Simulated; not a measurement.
# Ba2FeO6, PBE +U: a self-consistent calculation at fixed positions

Program: an electronic-structure code (development build), plane waves with its own PAW datasets. The cell is a crystal's, with a point defect. It was generated, and needn't be a real material.

## Input

Lengths are in Å, energies in eV and positions fractional. Keys for the starting density, mixing and convergence are left out.

```yaml
crystal:
  lattice:
    - [-0.014677, 4.125811, 4.098739]
    - [4.114425, 0.002665, 4.081397]
    - [4.118097, 4.112141, -0.001007]
  atoms:
    - { symbol: Ba, position: [0.274055, 0.168315, 0.231638] }
    - { symbol: Ba, position: [0.722719, 0.750821, 0.71871] }
    - { symbol: Fe, position: [0.467618, 0.490415, 0.530824] }
    - { symbol: O, position: [0.73, 0.263236, 0.270323] }
    - { symbol: O, position: [0.267502, 0.753394, 0.243392] }
    - { symbol: O, position: [0.336662, 0.675721, 0.778243] }
    - { symbol: O, position: [0.751619, 0.24871, 0.778104] }
    - { symbol: O, position: [0.248158, 0.329802, 0.674279] }
    - { symbol: O, position: [0.772853, 0.765782, 0.222401] }
  symmetry: { detect: false, time_reversal: true }
kpoints:
  mp_grid: { grid: [4, 4, 4], shift: [0.0, 0.0, 0.0] }
magnetization:
  spin_polarized: true
scf:
  occupations: { method: cold, width: 0.0119 }
  lower_state_search: "off"
hamiltonian:
  pseudopotentials: { kind: paw }
  xc: pbe
  hubbard:
    projectors: all-electron-ortho-atomic
    sites: [{ species: Fe, l: d, u_eff: 2.92 }]
total_charge: -1
basis:
  ecutwfc: 420
```

## Result

- Free energy: -19770.8479 eV per cell, -2196.7609 eV per atom (its zero depends on the PAW datasets)
- Energy extrapolated to zero smearing: -19770.8479 eV per cell
- Valence electrons: 73
- k-points at the start of the run: 36
- Spin: collinear
- Total spin moment of the cell: about -1.0 μB

Electrons near each atom are the smooth valence density's integral over a sphere (radii in Å: Ba 1.40, Fe 1.40, O 0.95). The spheres may overlap, only waves up to 11 Å⁻¹ are summed, and the values aren't ionic charges. The spin moments are the program's own, from other spheres that don't overlap.

| Atom | Electrons | Spin moment, μB |
|---|---|---|
| Ba 1 | 7.48 | 0.00 |
| Ba 2 | 7.50 | 0.00 |
| Fe 3 | 17.05 | -2.33 |
| O 4 | 5.48 | 0.34 |
| O 5 | 5.54 | 0.23 |
| O 6 | 5.61 | 0.13 |
| O 7 | 5.43 | 0.58 |
| O 8 | 5.76 | -0.18 |
| O 9 | 5.40 | 0.75 |

Eigenvalues of the Hubbard occupation matrices (spin up; spin down):

- Fe 3 3d: 0.22 0.29 0.31 0.41 0.44; 0.67 0.80 0.97 0.99 0.99

Long-wave Fourier components of the smooth valence density, as its integral over the cell times exp(-iG·r), in electrons:

| h k l | d, Å | Re | Im |
|---|---|---|---|
| 1 0 0 | 4.764 | -18.4 | -1.99 |
| 0 0 1 | 4.743 | -13.8 | 1.79 |
| 1 1 1 | 4.741 | -12.4 | -1.46 |
| 0 1 0 | 4.737 | -15.2 | 0.14 |
| 0 1 1 | 4.124 | 13.6 | -6.85 |
| 1 0 1 | 4.118 | 11.0 | -1.19 |
| 1 1 0 | 4.090 | 13.2 | 3.40 |
| 1 -1 0 | 2.918 | 9.45 | 5.42 |
| 1 0 -1 | 2.910 | 8.80 | 7.18 |
| 1 1 2 | 2.910 | 7.89 | 9.11 |
| 2 1 1 | 2.908 | 6.73 | 5.33 |
| 1 2 1 | 2.898 | 7.57 | 6.73 |
| 0 1 -1 | 2.896 | 9.30 | 10.5 |
| 1 -1 -1 | 2.490 | -3.81 | -5.27 |

This state isn't known to be the ground state.
